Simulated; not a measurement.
# Zr4Cu2, PBE: a self-consistent calculation at fixed positions

Program: an electronic-structure code (development build), plane waves with its own PAW datasets. The cell is strained, with displaced atoms. It was generated, and needn't be a real material.

## Input

Lengths are in Å, energies in eV and positions fractional. Keys for the starting density, mixing and convergence are left out.

```yaml
crystal:
  lattice:
    - [0.025392, -0.130689, 3.653729]
    - [5.677341, -4.090322, 2.015352]
    - [3.64668, 4.153125, -1.948995]
  atoms:
    - { symbol: Zr, position: [0.187063, 0.833047, 0.35734] }
    - { symbol: Zr, position: [0.615509, 0.17554, 0.634927] }
    - { symbol: Zr, position: [0.180392, 0.579622, 0.780203] }
    - { symbol: Zr, position: [0.828531, 0.452662, 0.243011] }
    - { symbol: Cu, position: [0.510959, 0.864523, 0.896661] }
    - { symbol: Cu, position: [0.450689, 0.187519, 0.052791] }
kpoints:
  mp_grid: { grid: [6, 3, 4], shift: [0.0, 0.0, 0.5] }
magnetization:
  spin_polarized: false
scf:
  occupations: { method: gaussian, width: 0.041 }
  lower_state_search: "off"
hamiltonian:
  pseudopotentials: { kind: paw }
  xc: pbe
basis:
  ecutwfc: 420
```

## Result

- Free energy: -29984.4244 eV per cell, -4997.4041 eV per atom (its zero depends on the PAW datasets)
- Energy extrapolated to zero smearing: -29984.4219 eV per cell
- Valence electrons: 86
- k-points at the start of the run: 36
- Spin: not polarised

Electrons near each atom are the smooth valence density's integral over a sphere (radii in Å: Zr 1.40, Cu 1.40). The spheres may overlap, only waves up to 11 Å⁻¹ are summed, and the values aren't ionic charges.

| Atom | Electrons |
|---|---|
| Zr 1 | 9.78 |
| Zr 2 | 9.83 |
| Zr 3 | 9.98 |
| Zr 4 | 9.97 |
| Cu 5 | 18.52 |
| Cu 6 | 18.50 |

Long-wave Fourier components of the smooth valence density, as its integral over the cell times exp(-iG·r), in electrons:

| h k l | d, Å | Re | Im |
|---|---|---|---|
| 0 1 0 | 6.896 | 9.56 | -1.43 |
| 0 0 1 | 5.447 | 20.4 | 4.41 |
| 0 1 1 | 4.533 | 0.18 | 1.43 |
| 0 1 -1 | 4.055 | 15.8 | -8.30 |
| 0 2 0 | 3.448 | -11.1 | 2.87 |
| 1 1 -1 | 3.419 | -14.9 | 5.24 |
| 1 0 -1 | 3.387 | -25.3 | 7.10 |
| 1 1 0 | 3.379 | -13.4 | 6.65 |
| 1 0 0 | 3.239 | -25.9 | -5.39 |
| 0 2 1 | 3.076 | -2.49 | 1.02 |
| 1 2 0 | 2.864 | 12.7 | 4.76 |
| 1 2 -1 | 2.818 | -24.3 | -0.99 |
| 0 2 -1 | 2.774 | -8.81 | 0.68 |
| 1 -1 -1 | 2.764 | 16.3 | 6.32 |

This state isn't known to be the ground state.
